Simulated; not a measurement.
# H4Sn4Ga4Ca4, r2SCAN: a self-consistent calculation at fixed positions

Program: an electronic-structure code (development build), plane waves with its own PAW datasets. The cell is a slab in vacuum. It was generated, and needn't be a real material.

## Input

Lengths are in Å, energies in eV and positions fractional. Keys for the starting density, mixing and convergence are left out.

```yaml
crystal:
  lattice:
    - [5.046343, 0.0, 0.0]
    - [-0.15792, 4.216808, 0.0]
    - [0.0, 0.0, 25.194378]
  atoms:
    - { symbol: H, position: [0.974428, 0.739542, 0.027253] }
    - { symbol: H, position: [0.008228, 0.273925, 0.178454] }
    - { symbol: H, position: [0.038244, 0.774292, 0.324945] }
    - { symbol: H, position: [0.095381, 0.304379, 0.47619] }
    - { symbol: Sn, position: [0.47562, 0.756003, 0.123428] }
    - { symbol: Sn, position: [0.510694, 0.265961, 0.276899] }
    - { symbol: Sn, position: [0.563745, 0.788589, 0.426577] }
    - { symbol: Sn, position: [0.598408, 0.293731, 0.576832] }
    - { symbol: Ga, position: [0.629654, 0.745523, 0.025258] }
    - { symbol: Ga, position: [0.6644, 0.261587, 0.175365] }
    - { symbol: Ga, position: [0.701637, 0.767559, 0.327146] }
    - { symbol: Ga, position: [0.747763, 0.288794, 0.475527] }
    - { symbol: Ca, position: [0.012686, 0.268573, 0.074606] }
    - { symbol: Ca, position: [0.063409, 0.770551, 0.227234] }
    - { symbol: Ca, position: [0.092667, 0.286545, 0.375614] }
    - { symbol: Ca, position: [0.137404, 0.796889, 0.527194] }
kpoints:
  mp_grid: { grid: [4, 4, 1], shift: [0.0, 0.0, 0.0] }
magnetization:
  spin_polarized: false
scf:
  occupations: { method: fermi_dirac }
  lower_state_search: "off"
hamiltonian:
  pseudopotentials: { kind: paw }
  xc: r2scan
basis:
  ecutwfc: 500
```

## Result

- Free energy: -46669.7461 eV per cell, -2916.8591 eV per atom (its zero depends on the PAW datasets)
- Energy extrapolated to zero smearing: -46669.6427 eV per cell
- Valence electrons: 152
- k-points at the start of the run: 10
- Spin: not polarised

Electrons near each atom are the smooth valence density's integral over a sphere (radii in Å: H 0.66, Sn 1.40, Ga 1.40, Ca 1.40). The spheres may overlap, only waves up to 11 Å⁻¹ are summed, and the values aren't ionic charges.

| Atom | Electrons |
|---|---|
| H 1 | 0.66 |
| H 2 | 0.66 |
| H 3 | 0.68 |
| H 4 | 0.66 |
| Sn 5 | 12.45 |
| Sn 6 | 12.43 |
| Sn 7 | 12.45 |
| Sn 8 | 12.15 |
| Ga 9 | 11.93 |
| Ga 10 | 12.21 |
| Ga 11 | 12.29 |
| Ga 12 | 12.28 |
| Ca 13 | 8.35 |
| Ca 14 | 8.37 |
| Ca 15 | 8.38 |
| Ca 16 | 8.33 |

Long-wave Fourier components of the smooth valence density, as the integral over the cell of the density times exp(-iG·r), in electrons:

| h k l | d, Å | Re | Im |
|---|---|---|---|
| 0 0 1 | 25.194 | -23.9 | -71.7 |
| 0 0 2 | 12.597 | 19.0 | -13.2 |
| 0 0 3 | 8.398 | -10.4 | -8.89 |
| 0 0 4 | 6.299 | 4.68 | -16.1 |
| 1 0 0 | 5.043 | -29.6 | 35.4 |
| 0 0 5 | 5.039 | -0.38 | -0.55 |
| 1 0 1 | 4.945 | 15.3 | 6.36 |
| 1 0 -1 | 4.945 | -12.7 | -18.8 |
| 1 0 2 | 4.682 | -1.13 | 16.1 |
| 1 0 -2 | 4.682 | 0.37 | 1.68 |
| 1 0 3 | 4.323 | 2.89 | -0.11 |
| 1 0 -3 | 4.323 | -4.26 | 3.62 |
| 0 1 0 | 4.217 | -3.29 | 0.35 |
| 0 0 6 | 4.199 | 1.89 | -1.18 |

This state isn't known to be the ground state.
